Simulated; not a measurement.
# Br2Ge2Al2, r2SCAN: a self-consistent calculation at fixed positions

Program: an electronic-structure code (development build), plane waves with its own PAW datasets. The cell is a known structure type with other elements put in, at an estimated volume. It was generated, and needn't be a real material.

## Input

Lengths are in Å, energies in eV and positions fractional. Keys for the starting density, mixing and convergence are left out.

```yaml
crystal:
  lattice:
    - [0.0, 4.359551, 0.0]
    - [4.359551, 0.0, 0.0]
    - [2.179776, 2.179776, -7.45427]
  atoms:
    - { symbol: Br, position: [0.0, 0.0, 0.0] }
    - { symbol: Br, position: [0.75, 0.25, 0.5] }
    - { symbol: Ge, position: [0.416, 0.416, 0.168] }
    - { symbol: Ge, position: [0.166, 0.666, 0.668] }
    - { symbol: Al, position: [0.5823, 0.5823, 0.8354] }
    - { symbol: Al, position: [0.3323, 0.8323, 0.3354] }
kpoints:
  mp_grid: { grid: [4, 4, 3], shift: [0.5, 0.5, 0.0] }
magnetization:
  spin_polarized: false
scf:
  occupations: { method: fermi_dirac }
  lower_state_search: "off"
hamiltonian:
  pseudopotentials: { kind: paw }
  xc: r2scan
basis:
  ecutwfc: 500
```

## Result

- Free energy: -15271.8462 eV per cell, -2545.3077 eV per atom (its zero depends on the PAW datasets)
- Energy extrapolated to zero smearing: -15271.8349 eV per cell
- Valence electrons: 48
- k-points at the start of the run: 16
- Spin: not polarised

Electrons near each atom are the smooth valence density's integral over a sphere (radii in Å: Br 1.40, Ge 1.40, Al 1.40). The spheres may overlap, only waves up to 11 Å⁻¹ are summed, and the values aren't ionic charges.

| Atom | Electrons |
|---|---|
| Br 1 | 6.03 |
| Br 2 | 6.03 |
| Ge 3 | 12.88 |
| Ge 4 | 12.88 |
| Al 5 | 2.01 |
| Al 6 | 2.01 |

Long-wave Fourier components of the smooth valence density, as its integral over the cell times exp(-iG·r), in electrons:

| h k l | d, Å | Re | Im |
|---|---|---|---|
| 0 1 0 | 4.184 | -11.5 | 1.38 |
| 0 1 1 | 4.184 | -11.5 | -1.38 |
| 1 0 0 | 4.184 | -1.38 | -11.5 |
| 1 0 1 | 4.184 | -1.38 | 11.5 |
| 0 0 2 | 3.727 | -3.90 | -16.8 |
| 0 1 2 | 3.277 | 13.1 | 5.86 |
| 1 0 2 | 3.277 | -5.86 | 13.1 |
| 0 1 -1 | 3.277 | 13.1 | -5.86 |
| 1 0 -1 | 3.277 | -5.86 | -13.1 |
| 1 1 0 | 2.849 | 14.9 | 15.7 |
| 1 1 2 | 2.849 | 14.9 | -15.7 |
| 1 -1 1 | 2.849 | 14.9 | -15.7 |
| 1 -1 -1 | 2.849 | 14.9 | 15.7 |
| 0 1 3 | 2.461 | 5.11 | 13.2 |

This state isn't known to be the ground state.
